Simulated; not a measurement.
# Mo8As16, PBE: a self-consistent calculation at fixed positions

Program: an electronic-structure code (development build), plane waves with its own PAW datasets. The cell is strained, with displaced atoms. It was generated, and needn't be a real material.

## Input

Lengths are in Å, energies in eV and positions fractional. Keys for the starting density, mixing and convergence are left out.

```yaml
crystal:
  lattice:
    - [4.376134, 4.818281, 0.08679]
    - [4.513397, -8.156181, -0.077443]
    - [-0.787595, 1.545912, -6.559782]
  atoms:
    - { symbol: Mo, position: [0.904682, 0.475856, 0.678629] }
    - { symbol: Mo, position: [0.427202, 0.998714, 0.678139] }
    - { symbol: Mo, position: [0.164971, 0.226172, 0.713515] }
    - { symbol: Mo, position: [0.676155, 0.748721, 0.729195] }
    - { symbol: Mo, position: [0.350768, 0.249697, 0.301253] }
    - { symbol: Mo, position: [0.875075, 0.779301, 0.288249] }
    - { symbol: Mo, position: [0.575861, 0.001904, 0.289574] }
    - { symbol: Mo, position: [0.087738, 0.513006, 0.322457] }
    - { symbol: As, position: [0.217791, 0.139449, 0.975682] }
    - { symbol: As, position: [0.693354, 0.586174, 0.96894] }
    - { symbol: As, position: [0.947614, 0.31995, 0.013289] }
    - { symbol: As, position: [0.431969, 0.842104, 0.963456] }
    - { symbol: As, position: [0.592783, 0.158358, 0.024125] }
    - { symbol: As, position: [0.110547, 0.669152, 0.019336] }
    - { symbol: As, position: [0.35176, 0.395266, 0.027566] }
    - { symbol: As, position: [0.823305, 0.909425, 0.006314] }
    - { symbol: As, position: [0.56631, 0.274235, 0.60407] }
    - { symbol: As, position: [0.0585, 0.776358, 0.623091] }
    - { symbol: As, position: [0.81005, 0.018906, 0.617862] }
    - { symbol: As, position: [0.276008, 0.50773, 0.60307] }
    - { symbol: As, position: [0.722494, 0.507948, 0.41825] }
    - { symbol: As, position: [0.216477, 0.981706, 0.361039] }
    - { symbol: As, position: [0.92498, 0.253551, 0.390736] }
    - { symbol: As, position: [0.442687, 0.766511, 0.390293] }
kpoints:
  mp_grid: { grid: [3, 2, 3], shift: [0.0, 0.5, 0.0] }
magnetization:
  spin_polarized: false
scf:
  occupations: { method: fermi_dirac, width: 0.0285 }
  lower_state_search: "off"
hamiltonian:
  pseudopotentials: { kind: paw }
  xc: pbe
basis:
  ecutwfc: 420
```

## Result

- Free energy: -117341.3130 eV per cell, -4889.2214 eV per atom (its zero depends on the PAW datasets)
- Energy extrapolated to zero smearing: -117341.3022 eV per cell
- Valence electrons: 352
- k-points at the start of the run: 9
- Spin: not polarised

Electrons near each atom are the smooth valence density's integral over a sphere (radii in Å: Mo 1.40, As 1.40). The spheres may overlap, only waves up to 11 Å⁻¹ are summed, and the values aren't ionic charges.

| Atom | Electrons |
|---|---|
| Mo 1 | 13.30 |
| Mo 2 | 13.08 |
| Mo 3 | 13.16 |
| Mo 4 | 13.25 |
| Mo 5 | 13.09 |
| Mo 6 | 12.89 |
| Mo 7 | 13.30 |
| Mo 8 | 13.18 |
| As 9 | 15.07 |
| As 10 | 14.44 |
| As 11 | 14.52 |
| As 12 | 14.74 |
| As 13 | 14.59 |
| As 14 | 14.39 |
| As 15 | 14.67 |
| As 16 | 14.72 |
| As 17 | 14.57 |
| As 18 | 14.31 |
| As 19 | 14.39 |
| As 20 | 14.46 |
| As 21 | 14.55 |
| As 22 | 14.69 |
| As 23 | 14.44 |
| As 24 | 14.41 |

Long-wave Fourier components of the smooth valence density, as its integral over the cell times exp(-iG·r), in electrons:

| h k l | d, Å | Re | Im |
|---|---|---|---|
| 0 1 0 | 8.576 | 5.79 | -4.84 |
| 0 0 1 | 6.574 | -5.73 | 0.59 |
| 1 0 0 | 6.162 | -0.66 | -0.52 |
| 1 -1 0 | 5.970 | -9.58 | -3.66 |
| 0 1 -1 | 5.937 | 6.37 | -0.05 |
| 1 -1 1 | 4.825 | 11.4 | 16.0 |
| 0 1 1 | 4.709 | 2.73 | -4.06 |
| 1 0 -1 | 4.501 | 0.03 | -1.82 |
| 1 0 1 | 4.491 | -11.4 | -2.75 |
| 1 1 0 | 4.394 | -43.7 | 2.41 |
| 0 2 0 | 4.288 | -10.8 | 9.08 |
| 1 -2 0 | 4.189 | -2.65 | 8.92 |
| 1 -1 -1 | 4.101 | 16.7 | -3.66 |
| 0 2 -1 | 4.056 | -23.5 | -6.86 |

This state isn't known to be the ground state.
